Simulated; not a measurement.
# Sn2Lu2Ag2, PBE +U: a self-consistent calculation at fixed positions

Program: an electronic-structure code (development build), plane waves with its own PAW datasets. The cell is strained, with displaced atoms. It was generated, and needn't be a real material.

## Input

Lengths are in Å, energies in eV and positions fractional. Keys for the starting density, mixing and convergence are left out.

```yaml
crystal:
  lattice:
    - [4.605871, 0.02042, -0.006261]
    - [-2.285251, 4.024574, -0.009475]
    - [-0.009769, -0.022711, 7.229398]
  atoms:
    - { symbol: Sn, position: [0.343585, 0.658817, 0.278401] }
    - { symbol: Sn, position: [0.665968, 0.3495, 0.784039] }
    - { symbol: Lu, position: [0.989224, 0.998436, 0.999128] }
    - { symbol: Lu, position: [0.011997, 0.008025, 0.500906] }
    - { symbol: Ag, position: [0.338925, 0.66119, 0.682149] }
    - { symbol: Ag, position: [0.671419, 0.320079, 0.185802] }
kpoints:
  mp_grid: { grid: [5, 5, 3], shift: [0.5, 0.0, 0.5] }
magnetization:
  spin_polarized: false
scf:
  occupations: { method: methfessel_paxton, width: 0.0119 }
  lower_state_search: "off"
hamiltonian:
  pseudopotentials: { kind: paw }
  xc: pbe
  hubbard:
    projectors: all-electron-ortho-atomic
    sites: [{ species: Lu, l: f, u_eff: 1.73 }]
basis:
  ecutwfc: 420
```

## Result

- Free energy: -56697.2276 eV per cell, -9449.5379 eV per atom (its zero depends on the PAW datasets)
- Energy extrapolated to zero smearing: -56697.2277 eV per cell
- Valence electrons: 116
- k-points at the start of the run: 38
- Spin: not polarised

Electrons near each atom are the smooth valence density's integral over a sphere (radii in Å: Sn 1.40, Lu 1.40, Ag 1.40). The spheres may overlap, only waves up to 11 Å⁻¹ are summed, and the values aren't ionic charges.

| Atom | Electrons |
|---|---|
| Sn 1 | 12.44 |
| Sn 2 | 12.44 |
| Lu 3 | 22.84 |
| Lu 4 | 22.82 |
| Ag 5 | 18.25 |
| Ag 6 | 18.25 |

Eigenvalues of the Hubbard occupation matrices (for one spin):

- Lu 3 4f: 1.00 1.00 1.00 1.00 1.00 1.00 1.00
- Lu 4 4f: 1.00 1.00 1.00 1.00 1.00 1.00 1.00

Long-wave Fourier components of the smooth valence density, as the integral over the cell of the density times exp(-iG·r), in electrons:

| h k l | d, Å | Re | Im |
|---|---|---|---|
| 0 0 1 | 7.229 | 0.07 | 0.01 |
| 0 1 0 | 4.035 | 13.8 | -1.36 |
| 1 0 0 | 4.015 | 13.7 | 0.67 |
| 1 -1 0 | 3.985 | 15.8 | 2.10 |
| 0 0 2 | 3.615 | 1.11 | -13.7 |
| 0 1 -1 | 3.533 | 7.91 | -10.4 |
| 1 0 -1 | 3.518 | -6.29 | 15.5 |
| 0 1 1 | 3.514 | -6.92 | -13.2 |
| 1 0 1 | 3.502 | 7.10 | 15.5 |
| 1 -1 1 | 3.491 | -6.01 | -9.13 |
| 1 -1 -1 | 3.489 | 4.22 | -13.6 |
| 0 1 -2 | 2.701 | 47.0 | -5.18 |
| 1 0 -2 | 2.694 | 47.5 | -6.33 |
| 0 1 2 | 2.684 | 47.1 | 4.69 |

This state isn't known to be the ground state.
